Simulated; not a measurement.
# OCrNa3, r2SCAN with spin-orbit coupling: a self-consistent calculation at fixed positions

Program: an electronic-structure code (development build), plane waves with its own PAW datasets. The cell is a known structure type with other elements put in, at an estimated volume. It was generated, and needn't be a real material.

## Input

Lengths are in Å, energies in eV and positions fractional. Keys for the starting density, mixing and convergence are left out.

```yaml
crystal:
  lattice:
    - [4.326384, 0.0, 0.0]
    - [0.0, 4.326384, 0.0]
    - [0.0, 0.0, 4.326384]
  atoms:
    - { symbol: O, position: [0.0, 0.0, 0.0] }
    - { symbol: Cr, position: [0.5, 0.5, 0.5], spin: 3, spin_axis: [0.0, 0.0, 1.0] }
    - { symbol: Na, position: [0.5, 0.0, 0.0] }
    - { symbol: Na, position: [0.0, 0.5, 0.0] }
    - { symbol: Na, position: [0.0, 0.0, 0.5] }
kpoints:
  mp_grid: { grid: [4, 4, 4], shift: [0.0, 0.0, 0.0] }
magnetization:
  noncollinear: true
  spin_orbit: true
scf:
  occupations: { method: methfessel_paxton, width: 0.0166 }
hamiltonian:
  pseudopotentials: { kind: paw_fr }
  xc: r2scan
basis:
  ecutwfc: 500
```

## Result

- Free energy: -8414.0476 eV per cell, -1682.8095 eV per atom (its zero depends on the PAW datasets)
- Energy extrapolated to zero smearing: -8414.0476 eV per cell
- Valence electrons: 47
- k-points at the start of the run: 18
- Spin: spinor wavefunctions
- Total spin moment of the cell: about (0.0, 0.0, 5.1) μB

Electrons near each atom are the smooth valence density's integral over a sphere (radii in Å: O 0.95, Cr 1.40, Na 1.40). The spheres may overlap, only waves up to 11 Å⁻¹ are summed, and the values aren't ionic charges. The spin moments are the program's own, under a smooth weight round each atom that overlaps its neighbours', so an atom can show some of a neighbour's spin and they needn't add up to the total.

| Atom | Electrons | Spin moment (x, y, z), μB |
|---|---|---|
| O 1 | 5.66 | 0.00, 0.00, 0.01 |
| Cr 2 | 12.97 | 0.00, 0.00, 3.93 |
| Na 3 | 8.62 | 0.00, 0.00, 0.04 |
| Na 4 | 8.62 | 0.00, 0.00, 0.04 |
| Na 5 | 8.62 | 0.00, 0.00, 0.04 |

Long-wave Fourier components of the smooth valence density, as its integral over the cell times exp(-iG·r), in electrons:

| h k l | d, Å | Re | Im |
|---|---|---|---|
| 0 0 1 | 4.326 | 1.75 | 0.00 |
| 0 1 0 | 4.326 | 1.73 | 0.00 |
| 1 0 0 | 4.326 | 1.73 | 0.00 |
| 0 1 1 | 3.059 | 7.59 | 0.00 |
| 0 1 -1 | 3.059 | 7.59 | 0.00 |
| 1 0 1 | 3.059 | 7.59 | 0.00 |
| 1 0 -1 | 3.059 | 7.59 | 0.00 |
| 1 1 0 | 3.059 | 7.60 | 0.00 |
| 1 -1 0 | 3.059 | 7.60 | 0.00 |
| 1 1 1 | 2.498 | -22.8 | 0.00 |
| 1 1 -1 | 2.498 | -22.8 | 0.00 |
| 1 -1 1 | 2.498 | -22.8 | 0.00 |
| 1 -1 -1 | 2.498 | -22.8 | 0.00 |
| 0 0 2 | 2.163 | 27.6 | 0.00 |

This state isn't known to be the ground state.
